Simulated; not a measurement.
# Cs4V2Sb4, PBE: a self-consistent calculation at fixed positions

Program: an electronic-structure code (development build), plane waves with its own PAW datasets. The cell is a known structure type with other elements put in, then strained and with its atoms displaced. It was generated, and needn't be a real material.

## Input

Lengths are in Å, energies in eV and positions fractional. Keys for the starting density, mixing and convergence are left out.

```yaml
crystal:
  lattice:
    - [5.040532, 0.075044, 0.041607]
    - [2.378755, -9.690865, -0.157657]
    - [-0.064667, -0.147088, -8.075439]
  atoms:
    - { symbol: Cs, position: [0.303025, 0.406318, 0.437454] }
    - { symbol: Cs, position: [0.682101, 0.612737, 0.981018] }
    - { symbol: Cs, position: [0.468631, 0.041988, 0.76276] }
    - { symbol: Cs, position: [0.59065, 0.955933, 0.254114] }
    - { symbol: V, position: [0.105901, 0.791195, 0.575554] }
    - { symbol: V, position: [0.849966, 0.204866, 0.108549] }
    - { symbol: Sb, position: [0.059373, 0.881859, 0.996416] }
    - { symbol: Sb, position: [0.945787, 0.12146, 0.504875] }
    - { symbol: Sb, position: [0.283179, 0.353982, 0.980835] }
    - { symbol: Sb, position: [0.669183, 0.652292, 0.50269] }
kpoints:
  mp_grid: { grid: [4, 2, 3], shift: [0.0, 0.0, 0.0] }
magnetization:
  spin_polarized: false
scf:
  occupations: { method: fermi_dirac }
  lower_state_search: "off"
hamiltonian:
  pseudopotentials: { kind: paw }
  xc: pbe
basis:
  ecutwfc: 420
```

## Result

- Free energy: -54440.1355 eV per cell, -5444.0136 eV per atom (its zero depends on the PAW datasets)
- Energy extrapolated to zero smearing: -54439.8502 eV per cell
- Valence electrons: 122
- k-points at the start of the run: 14
- Spin: not polarised

Electrons near each atom are the smooth valence density's integral over a sphere (radii in Å: Cs 1.40, V 1.40, Sb 1.40). The spheres may overlap, only waves up to 11 Å⁻¹ are summed, and the values aren't ionic charges.

| Atom | Electrons |
|---|---|
| Cs 1 | 6.71 |
| Cs 2 | 6.71 |
| Cs 3 | 6.74 |
| Cs 4 | 6.75 |
| V 5 | 11.55 |
| V 6 | 11.53 |
| Sb 7 | 13.07 |
| Sb 8 | 13.06 |
| Sb 9 | 13.05 |
| Sb 10 | 13.10 |

Long-wave Fourier components of the smooth valence density, as its integral over the cell times exp(-iG·r), in electrons:

| h k l | d, Å | Re | Im |
|---|---|---|---|
| 0 1 0 | 9.720 | 13.2 | 1.05 |
| 0 0 1 | 8.071 | -0.51 | -1.44 |
| 0 1 1 | 6.323 | -9.06 | -13.6 |
| 0 1 -1 | 6.102 | 9.32 | -14.1 |
| 1 0 0 | 4.912 | 14.2 | 2.17 |
| 0 2 0 | 4.860 | -11.0 | -0.43 |
| 1 1 0 | 4.843 | 13.4 | 2.54 |
| 1 0 -1 | 4.242 | -10.5 | -7.95 |
| 0 2 1 | 4.232 | 2.47 | 26.3 |
| 1 1 -1 | 4.164 | -0.23 | 12.7 |
| 1 0 1 | 4.152 | 9.98 | -8.35 |
| 1 1 1 | 4.142 | -4.57 | 7.53 |
| 0 2 -1 | 4.098 | 1.16 | 25.1 |
| 0 0 2 | 4.035 | 49.8 | -10.0 |

This state isn't known to be the ground state.
